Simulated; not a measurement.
# Cr2AlB2, PBEsol with spin-orbit coupling: a self-consistent calculation at fixed positions

Program: an electronic-structure code (development build), plane waves with its own PAW datasets. The cell is strained, with displaced atoms. It was generated, and needn't be a real material.

## Input

Lengths are in Å, energies in eV and positions fractional. Keys for the starting density, mixing and convergence are left out.

```yaml
crystal:
  lattice:
    - [2.802485, -0.005922, 0.064162]
    - [1.412383, -5.632409, -0.106562]
    - [-0.064821, -0.074457, -2.956808]
  atoms:
    - { symbol: Cr, position: [0.114878, 0.728641, 0.979375], spin: 3, spin_axis: [-0.02191, -0.02517, -0.99944] }
    - { symbol: Cr, position: [0.899672, 0.279439, 0.034671], spin: 3, spin_axis: [-0.02191, -0.02517, -0.99944] }
    - { symbol: Al, position: [0.464361, 0.995963, 0.516283] }
    - { symbol: B, position: [0.297665, 0.407403, 0.559935] }
    - { symbol: B, position: [0.796173, 0.568744, 0.451378] }
kpoints:
  mp_grid: { grid: [7, 3, 6], shift: [0.5, 0.0, 0.5] }
magnetization:
  noncollinear: true
  spin_orbit: true
scf:
  occupations: { method: fermi_dirac, width: 0.0715 }
hamiltonian:
  pseudopotentials: { kind: paw_fr }
  xc: pbesol
basis:
  ecutwfc: 420
```

## Result

- Free energy: -7529.2559 eV per cell, -1505.8512 eV per atom (its zero depends on the PAW datasets)
- Energy extrapolated to zero smearing: -7529.2237 eV per cell
- Valence electrons: 37
- k-points at the start of the run: 126
- Spin: spinor wavefunctions
- Total spin moment of the cell: about (0.0, 0.0, -0.3) μB

Electrons near each atom are the smooth valence density's integral over a sphere (radii in Å: Cr 1.40, Al 1.40, B 1.15). The spheres may overlap, only waves up to 11 Å⁻¹ are summed, and the values aren't ionic charges. The spin moments are the program's own, under a smooth weight round each atom that overlaps its neighbours', so an atom can show some of a neighbour's spin and they needn't add up to the total.

| Atom | Electrons | Spin moment (x, y, z), μB |
|---|---|---|
| Cr 1 | 14.13 | 0.00, -0.01, -0.17 |
| Cr 2 | 14.27 | 0.00, 0.00, -0.08 |
| Al 3 | 2.80 | 0.00, 0.00, -0.01 |
| B 4 | 3.62 | 0.00, 0.00, -0.01 |
| B 5 | 3.62 | 0.00, 0.00, -0.01 |

Long-wave Fourier components of the smooth valence density, as its integral over the cell times exp(-iG·r), in electrons:

| h k l | d, Å | Re | Im |
|---|---|---|---|
| 0 1 0 | 5.624 | -6.18 | -0.17 |
| 0 0 1 | 2.952 | 15.3 | -0.66 |
| 0 2 0 | 2.812 | -15.3 | 1.12 |
| 1 1 0 | 2.721 | 7.08 | -0.45 |
| 1 0 0 | 2.714 | 13.4 | -0.72 |
| 0 1 1 | 2.669 | -3.65 | 0.52 |
| 0 1 -1 | 2.562 | 1.45 | 0.12 |
| 1 2 0 | 2.250 | -12.4 | 1.12 |
| 1 -1 0 | 2.237 | -10.3 | -0.07 |
| 0 2 1 | 2.089 | -13.0 | 1.02 |
| 1 0 -1 | 2.056 | 8.31 | 0.10 |
| 1 1 -1 | 2.033 | 9.28 | -0.46 |
| 0 2 -1 | 1.987 | -12.9 | 0.06 |
| 1 1 1 | 1.970 | 4.32 | -0.57 |

This state isn't known to be the ground state.
